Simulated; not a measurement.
# TbO2, PBE +U: a self-consistent calculation at fixed positions

Program: an electronic-structure code (development build), plane waves with its own PAW datasets. The cell is a known structure type with other elements put in, at an estimated volume. It was generated, and needn't be a real material.

## Input

Lengths are in Å, energies in eV and positions fractional. Keys for the starting density, mixing and convergence are left out.

```yaml
crystal:
  lattice:
    - [0.0, 2.56204667, 2.56204667]
    - [2.56204667, 0.0, 2.56204667]
    - [2.56204667, 2.56204667, 0.0]
  atoms:
    - { symbol: Tb, position: [0.0, 0.0, 0.0], spin: 7.0 }
    - { symbol: O, position: [0.25, 0.25, 0.25] }
    - { symbol: O, position: [0.75, 0.75, 0.75] }
kpoints:
  mp_grid: { grid: [6, 6, 6], shift: [0.0, 0.0, 0.0] }
magnetization:
  spin_polarized: true
scf:
  occupations: { method: fermi_dirac, width: 0.0963 }
hamiltonian:
  pseudopotentials: { kind: paw }
  xc: pbe
  hubbard:
    projectors: all-electron-ortho-atomic
    sites: [{ species: Tb, l: f, u_eff: 5.52 }]
basis:
  ecutwfc: 420
```

## Result

- Free energy: -11080.8361 eV per cell, -3693.6120 eV per atom (its zero depends on the PAW datasets)
- Energy extrapolated to zero smearing: -11080.8265 eV per cell
- Valence electrons: 31
- k-points at the start of the run: 16
- Spin: collinear
- Total spin moment of the cell: about 6.9 μB

Electrons near each atom are the smooth valence density's integral over a sphere (radii in Å: Tb 1.40, O 0.95). The spheres may overlap, only waves up to 11 Å⁻¹ are summed, and the values aren't ionic charges. The spin moments are the program's own, from other spheres that don't overlap.

| Atom | Electrons | Spin moment, μB |
|---|---|---|
| Tb 1 | 17.04 | 6.44 |
| O 2 | 5.79 | 0.18 |
| O 3 | 5.79 | 0.18 |

Eigenvalues of the Hubbard occupation matrices (spin up; spin down):

- Tb 1 4f: 1.00 1.00 1.00 1.00 1.00 1.00 1.00; 0.02 0.02 0.02 0.06 0.06 0.06 0.34

Long-wave Fourier components of the smooth valence density, as its integral over the cell times exp(-iG·r), in electrons:

| h k l | d, Å | Re | Im |
|---|---|---|---|
| 0 0 1 | 2.958 | 11.3 | 0.00 |
| 0 1 0 | 2.958 | 11.3 | 0.00 |
| 1 0 0 | 2.958 | 11.3 | 0.00 |
| 1 1 1 | 2.958 | 11.3 | 0.00 |
| 0 1 1 | 2.562 | 1.79 | 0.00 |
| 1 0 1 | 2.562 | 1.79 | 0.00 |
| 1 1 0 | 2.562 | 1.79 | 0.00 |
| 0 1 -1 | 1.812 | 11.7 | 0.00 |
| 1 0 -1 | 1.812 | 11.7 | 0.00 |
| 1 1 2 | 1.812 | 11.7 | 0.00 |
| 1 2 1 | 1.812 | 11.7 | 0.00 |
| 1 -1 0 | 1.812 | 11.7 | 0.00 |
| 2 1 1 | 1.812 | 11.7 | 0.00 |
| 0 1 2 | 1.545 | 4.74 | 0.00 |

This state isn't known to be the ground state. An open f shell has many self-consistent states, and a run often ends in a higher one.
